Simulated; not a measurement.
# Zr6Ge6, r2SCAN: a self-consistent calculation at fixed positions

Program: an electronic-structure code (development build), plane waves with its own PAW datasets. The cell is a slab in vacuum. It was generated, and needn't be a real material.

## Input

Lengths are in Å, energies in eV and positions fractional. Keys for the starting density, mixing and convergence are left out.

```yaml
crystal:
  lattice:
    - [3.446212, 0.0, 0.0]
    - [0.076356, 3.393086, 0.0]
    - [0.0, 0.0, 36.40695605]
  atoms:
    - { symbol: Zr, position: [0.500317, 0.519849, 0.28237198] }
    - { symbol: Zr, position: [0.532761, 0.490275, 0.37955095] }
    - { symbol: Zr, position: [0.574828, 0.535566, 0.47424657] }
    - { symbol: Zr, position: [0.571912, 0.532759, 0.57362548] }
    - { symbol: Zr, position: [0.579368, 0.558179, 0.67079764] }
    - { symbol: Zr, position: [0.584101, 0.564172, 0.76652813] }
    - { symbol: Ge, position: [0.003772, 0.999276, 0.23347187] }
    - { symbol: Ge, position: [0.017986, 0.988554, 0.33028318] }
    - { symbol: Ge, position: [0.080124, 0.99965, 0.42474647] }
    - { symbol: Ge, position: [0.080598, 0.057161, 0.52425304] }
    - { symbol: Ge, position: [0.044464, 0.040967, 0.62078607] }
    - { symbol: Ge, position: [0.102785, 0.062807, 0.71439235] }
kpoints:
  mp_grid: { grid: [5, 5, 1], shift: [0.5, 0.5, 0.0] }
magnetization:
  spin_polarized: false
scf:
  occupations: { method: fermi_dirac }
  lower_state_search: "off"
hamiltonian:
  pseudopotentials: { kind: paw }
  xc: r2scan
efield:
  axis: 3
  dipole_correction: true
basis:
  ecutwfc: 500
```

## Result

- Free energy: -50989.4099 eV per cell, -4249.1175 eV per atom (its zero depends on the PAW datasets)
- Energy extrapolated to zero smearing: -50989.1457 eV per cell
- Valence electrons: 156
- k-points at the start of the run: 13
- Spin: not polarised

Electrons near each atom are the smooth valence density's integral over a sphere (radii in Å: Zr 1.40, Ge 1.40). The spheres may overlap, only waves up to 11 Å⁻¹ are summed, and the values aren't ionic charges.

| Atom | Electrons |
|---|---|
| Zr 1 | 9.88 |
| Zr 2 | 9.93 |
| Zr 3 | 9.88 |
| Zr 4 | 9.90 |
| Zr 5 | 9.94 |
| Zr 6 | 9.78 |
| Ge 7 | 12.65 |
| Ge 8 | 12.99 |
| Ge 9 | 13.02 |
| Ge 10 | 12.94 |
| Ge 11 | 12.98 |
| Ge 12 | 12.98 |

Long-wave Fourier components of the smooth valence density, as its integral over the cell times exp(-iG·r), in electrons:

| h k l | d, Å | Re | Im |
|---|---|---|---|
| 0 0 1 | 36.407 | -82.7 | -1.25 |
| 0 0 2 | 18.203 | -21.1 | -0.61 |
| 0 0 3 | 12.136 | 22.0 | 0.76 |
| 0 0 4 | 9.102 | 16.1 | 2.39 |
| 0 0 5 | 7.281 | -4.50 | -1.34 |
| 0 0 6 | 6.068 | -13.8 | -3.67 |
| 0 0 7 | 5.201 | -1.05 | 1.89 |
| 0 0 8 | 4.551 | 7.12 | 3.34 |
| 0 0 9 | 4.045 | 5.75 | 3.94 |
| 0 0 10 | 3.641 | -0.19 | -18.7 |
| 1 0 0 | 3.445 | 20.1 | -6.65 |
| 1 0 1 | 3.430 | -11.1 | -3.03 |
| 1 0 -1 | 3.430 | -9.55 | 14.2 |
| 0 1 0 | 3.393 | 21.7 | -1.22 |

This state isn't known to be the ground state.
